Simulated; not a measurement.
# O8H4P2Cs2, PBE: a self-consistent calculation at fixed positions

Program: an electronic-structure code (development build), plane waves with its own PAW datasets. The cell is strained, with displaced atoms. It was generated, and needn't be a real material.

## Input

Lengths are in Å, energies in eV and positions fractional. Keys for the starting density, mixing and convergence are left out.

```yaml
crystal:
  lattice:
    - [7.966594, 0.02751, -0.025161]
    - [0.022194, 6.450203, -0.021678]
    - [-1.511217, -0.020954, 4.678659]
  atoms:
    - { symbol: O, position: [0.319595, 0.737923, 0.841842] }
    - { symbol: O, position: [0.674485, 0.258765, 0.139978] }
    - { symbol: H, position: [0.333225, 0.75237, 0.186517] }
    - { symbol: H, position: [0.640949, 0.255191, 0.780809] }
    - { symbol: P, position: [0.247739, 0.742882, 0.553024] }
    - { symbol: P, position: [0.762943, 0.253559, 0.459036] }
    - { symbol: O, position: [0.39425, 0.75436, 0.376927] }
    - { symbol: O, position: [0.614431, 0.253646, 0.621113] }
    - { symbol: H, position: [0.006249, 0.495612, 0.482587] }
    - { symbol: H, position: [0.990978, 0.988216, 0.496618] }
    - { symbol: O, position: [0.138959, 0.556335, 0.424982] }
    - { symbol: O, position: [0.881031, 0.05183, 0.58258] }
    - { symbol: O, position: [0.880204, 0.44052, 0.586271] }
    - { symbol: O, position: [0.114843, 0.943994, 0.423796] }
    - { symbol: Cs, position: [0.261468, 0.248475, 0.027464] }
    - { symbol: Cs, position: [0.736185, 0.735942, 0.967429] }
kpoints:
  mp_grid: { grid: [3, 3, 4], shift: [0.0, 0.5, 0.5] }
magnetization:
  spin_polarized: false
scf:
  occupations: { method: fermi_dirac }
  lower_state_search: "off"
hamiltonian:
  pseudopotentials: { kind: paw }
  xc: pbe
basis:
  ecutwfc: 420
```

## Result

- Free energy: -17461.2649 eV per cell, -1091.3291 eV per atom (its zero depends on the PAW datasets)
- Energy extrapolated to zero smearing: -17461.2649 eV per cell
- Valence electrons: 80
- k-points at the start of the run: 18
- Spin: not polarised

Electrons near each atom are the smooth valence density's integral over a sphere (radii in Å: O 0.95, H 0.66, P 1.39, Cs 1.40). The spheres may overlap, only waves up to 11 Å⁻¹ are summed, and the values aren't ionic charges.

| Atom | Electrons |
|---|---|
| O 1 | 6.09 |
| O 2 | 5.89 |
| H 3 | 1.22 |
| H 4 | 1.85 |
| P 5 | 9.95 |
| P 6 | 9.23 |
| O 7 | 6.02 |
| O 8 | 6.21 |
| H 9 | 0.69 |
| H 10 | 0.90 |
| O 11 | 5.98 |
| O 12 | 5.91 |
| O 13 | 5.91 |
| O 14 | 5.85 |
| Cs 15 | 6.69 |
| Cs 16 | 6.69 |

Long-wave Fourier components of the smooth valence density, as its integral over the cell times exp(-iG·r), in electrons:

| h k l | d, Å | Re | Im |
|---|---|---|---|
| 1 0 0 | 7.573 | 2.54 | -0.30 |
| 0 1 0 | 6.450 | -1.36 | 0.00 |
| 1 1 0 | 4.921 | 19.0 | -0.19 |
| 1 -1 0 | 4.900 | -17.0 | 0.31 |
| 1 0 -1 | 4.679 | -7.46 | 0.05 |
| 0 0 1 | 4.674 | -16.2 | 1.15 |
| 1 1 -1 | 3.804 | -16.4 | -1.01 |
| 0 1 -1 | 3.797 | -1.18 | -0.01 |
| 2 0 0 | 3.787 | -16.3 | -0.17 |
| 0 1 1 | 3.773 | -0.32 | -0.93 |
| 1 -1 -1 | 3.770 | 16.0 | -0.69 |
| 2 0 -1 | 3.526 | -2.63 | 0.12 |
| 1 0 1 | 3.519 | -16.6 | 0.94 |
| 2 1 0 | 3.272 | -7.70 | 0.15 |

This state isn't known to be the ground state.
